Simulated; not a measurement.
# Pt3Tb, r2SCAN: a self-consistent calculation at fixed positions

Program: an electronic-structure code (development build), plane waves with its own PAW datasets. The cell matches entry 1523784 of the Crystallography Open Database, at 1.013 times its volume per atom.

## Input

Lengths are in Å, energies in eV and positions fractional. Keys for the starting density, mixing and convergence are left out.

```yaml
crystal:
  lattice:
    - [4.100042, 0.0, 0.0]
    - [0.0, 4.100042, 0.0]
    - [0.0, 0.0, 4.100042]
  atoms:
    - { symbol: Pt, position: [0.0, 0.5, 0.5] }
    - { symbol: Pt, position: [0.5, 0.0, 0.5] }
    - { symbol: Pt, position: [0.5, 0.5, 0.0] }
    - { symbol: Tb, position: [0.0, 0.0, 0.0] }
kpoints:
  mp_grid: { grid: [5, 5, 5], shift: [0.5, 0.5, 0.5] }
magnetization:
  spin_polarized: false
scf:
  occupations: { method: fermi_dirac, width: 0.0821 }
  lower_state_search: "off"
hamiltonian:
  pseudopotentials: { kind: paw }
  xc: r2scan
basis:
  ecutwfc: 500
```

## Result

- Free energy: -47565.0317 eV per cell, -11891.2579 eV per atom (its zero depends on the PAW datasets)
- Energy extrapolated to zero smearing: -47564.9906 eV per cell
- Valence electrons: 73
- k-points at the start of the run: 10
- Spin: not polarised

Electrons near each atom are the smooth valence density's integral over a sphere (radii in Å: Pt 1.40, Tb 1.40). The spheres may overlap, only waves up to 11 Å⁻¹ are summed, and the values aren't ionic charges.

| Atom | Electrons |
|---|---|
| Pt 1 | 17.04 |
| Pt 2 | 17.04 |
| Pt 3 | 17.04 |
| Tb 4 | 17.04 |

Long-wave Fourier components of the smooth valence density, as its integral over the cell times exp(-iG·r), in electrons:

| h k l | d, Å | Re | Im |
|---|---|---|---|
| 0 0 1 | 4.100 | 0.52 | 0.00 |
| 0 1 0 | 4.100 | 0.52 | 0.00 |
| 1 0 0 | 4.100 | 0.52 | 0.00 |
| 0 1 1 | 2.899 | 0.71 | 0.00 |
| 0 1 -1 | 2.899 | 0.71 | 0.00 |
| 1 0 1 | 2.899 | 0.71 | 0.00 |
| 1 0 -1 | 2.899 | 0.71 | 0.00 |
| 1 1 0 | 2.899 | 0.71 | 0.00 |
| 1 -1 0 | 2.899 | 0.71 | 0.00 |
| 1 1 1 | 2.367 | 34.2 | 0.00 |
| 1 1 -1 | 2.367 | 34.2 | 0.00 |
| 1 -1 1 | 2.367 | 34.2 | 0.00 |
| 1 -1 -1 | 2.367 | 34.2 | 0.00 |
| 0 0 2 | 2.050 | 27.8 | 0.00 |

A later search on this cell and these settings reached a state 131 meV per atom lower, so the state above isn't the ground state.
